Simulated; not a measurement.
# Si2Hf2S2, r2SCAN: a self-consistent calculation at fixed positions

Program: an electronic-structure code (development build), plane waves with its own PAW datasets. The cell is a known structure type with other elements put in, then strained and with its atoms displaced. It was generated, and needn't be a real material.

## Input

Lengths are in Å, energies in eV and positions fractional. Keys for the starting density, mixing and convergence are left out.

```yaml
crystal:
  lattice:
    - [3.43385, 0.073008, -0.011295]
    - [0.073008, 3.524701, -0.009733]
    - [-0.024844, -0.021407, 7.608412]
  atoms:
    - { symbol: Si, position: [0.000646, 0.994122, 0.000608] }
    - { symbol: Si, position: [0.520022, 0.504783, 0.995797] }
    - { symbol: Hf, position: [0.997319, 0.506795, 0.284495] }
    - { symbol: Hf, position: [0.510178, 0.992251, 0.722106] }
    - { symbol: S, position: [2.8e-05, 0.510441, 0.616947] }
    - { symbol: S, position: [0.474608, 0.000883, 0.387307] }
kpoints:
  mp_grid: { grid: [5, 5, 3], shift: [0.5, 0.5, 0.5] }
magnetization:
  spin_polarized: false
scf:
  occupations: { method: fermi_dirac }
  lower_state_search: "off"
hamiltonian:
  pseudopotentials: { kind: paw }
  xc: r2scan
basis:
  ecutwfc: 500
```

## Result

- Free energy: -34562.7353 eV per cell, -5760.4559 eV per atom (its zero depends on the PAW datasets)
- Energy extrapolated to zero smearing: -34562.7113 eV per cell
- Valence electrons: 72
- k-points at the start of the run: 38
- Spin: not polarised

Electrons near each atom are the smooth valence density's integral over a sphere (radii in Å: Si 1.40, Hf 1.40, S 1.32). The spheres may overlap, only waves up to 11 Å⁻¹ are summed, and the values aren't ionic charges.

| Atom | Electrons |
|---|---|
| Si 1 | 3.81 |
| Si 2 | 3.81 |
| Hf 3 | 24.22 |
| Hf 4 | 24.26 |
| S 5 | 5.73 |
| S 6 | 5.73 |

Long-wave Fourier components of the smooth valence density, as the integral over the cell of the density times exp(-iG·r), in electrons:

| h k l | d, Å | Re | Im |
|---|---|---|---|
| 0 0 1 | 7.608 | -10.6 | 0.38 |
| 0 0 2 | 3.804 | -32.1 | 1.58 |
| 0 1 0 | 3.522 | 0.01 | 2.08 |
| 1 0 0 | 3.432 | 0.08 | 1.21 |
| 0 1 -1 | 3.203 | 0.95 | -32.0 |
| 0 1 1 | 3.190 | 0.42 | 31.2 |
| 1 0 -1 | 3.136 | 0.44 | 31.7 |
| 1 0 1 | 3.121 | -1.85 | -31.1 |
| 0 1 -2 | 2.591 | -0.52 | 6.65 |
| 0 1 2 | 2.578 | -0.26 | -9.18 |
| 1 0 -2 | 2.556 | -0.18 | -9.01 |
| 1 0 2 | 2.540 | 0.93 | 6.76 |
| 0 0 3 | 2.536 | 20.0 | -1.09 |
| 1 1 0 | 2.511 | -33.1 | 0.39 |

This state isn't known to be the ground state.
